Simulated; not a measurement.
# IrTe2SnTiPt, r2SCAN: a self-consistent calculation at fixed positions

Program: an electronic-structure code (development build), plane waves with its own PAW datasets. The cell is a stack of two films. It was generated, and needn't be a real material.

## Input

Lengths are in Å, energies in eV and positions fractional. Keys for the starting density, mixing and convergence are left out.

```yaml
crystal:
  lattice:
    - [4.183144, -0.027785, 0.006252]
    - [-2.115635, 3.623466, -0.00259]
    - [0.014632, 0.00145, 9.926538]
  atoms:
    - { symbol: Ir, position: [0.956941, 0.797192, 0.054999], spin: 1.0 }
    - { symbol: Te, position: [0.237022, 0.484544, 0.179893] }
    - { symbol: Te, position: [0.604277, 0.130827, 0.416672] }
    - { symbol: Sn, position: [0.399843, 0.28541, 0.599302] }
    - { symbol: Ti, position: [0.733357, 0.969914, 0.782851], spin: -1.0 }
    - { symbol: Pt, position: [0.392999, 0.250724, 0.904718] }
kpoints:
  mp_grid: { grid: [5, 5, 2], shift: [0.5, 0.0, 0.5] }
magnetization:
  spin_polarized: true
scf:
  occupations: { method: fermi_dirac }
hamiltonian:
  pseudopotentials: { kind: paw }
  xc: r2scan
basis:
  ecutwfc: 500
```

## Result

- Free energy: -47015.0133 eV per cell, -7835.8355 eV per atom (its zero depends on the PAW datasets)
- Energy extrapolated to zero smearing: -47014.9251 eV per cell
- Valence electrons: 93
- k-points at the start of the run: 25
- Spin: collinear
- Total spin moment of the cell: about -0.9 μB

Electrons near each atom are the smooth valence density's integral over a sphere (radii in Å: Ir 1.40, Te 1.40, Sn 1.40, Ti 1.40, Pt 1.40). The spheres may overlap, only waves up to 11 Å⁻¹ are summed, and the values aren't ionic charges. The spin moments are the program's own, from other spheres that don't overlap.

| Atom | Electrons | Spin moment, μB |
|---|---|---|
| Ir 1 | 16.07 | -0.03 |
| Te 2 | 14.10 | -0.01 |
| Te 3 | 14.37 | -0.01 |
| Sn 4 | 12.58 | 0.00 |
| Ti 5 | 10.65 | -0.61 |
| Pt 6 | 17.16 | 0.04 |

Long-wave Fourier components of the smooth valence density, as its integral over the cell times exp(-iG·r), in electrons:

| h k l | d, Å | Re | Im |
|---|---|---|---|
| 0 0 1 | 9.927 | 14.3 | 1.77 |
| 0 0 2 | 4.963 | 9.05 | -0.39 |
| 1 -1 0 | 3.640 | 11.4 | -8.83 |
| 0 1 0 | 3.609 | 6.03 | -18.0 |
| 1 0 0 | 3.598 | -14.7 | -6.20 |
| 1 -1 1 | 3.420 | 21.8 | 7.55 |
| 1 -1 -1 | 3.415 | 9.03 | -16.2 |
| 0 1 1 | 3.392 | 5.18 | 24.6 |
| 0 1 -1 | 3.392 | -13.6 | 2.59 |
| 1 0 1 | 3.386 | 10.0 | -18.0 |
| 1 0 -1 | 3.380 | 20.9 | 3.29 |
| 0 0 3 | 3.309 | -8.94 | -3.46 |
| 1 -1 2 | 2.939 | 6.08 | -34.6 |
| 1 -1 -2 | 2.932 | -0.10 | -13.4 |

This state isn't known to be the ground state.
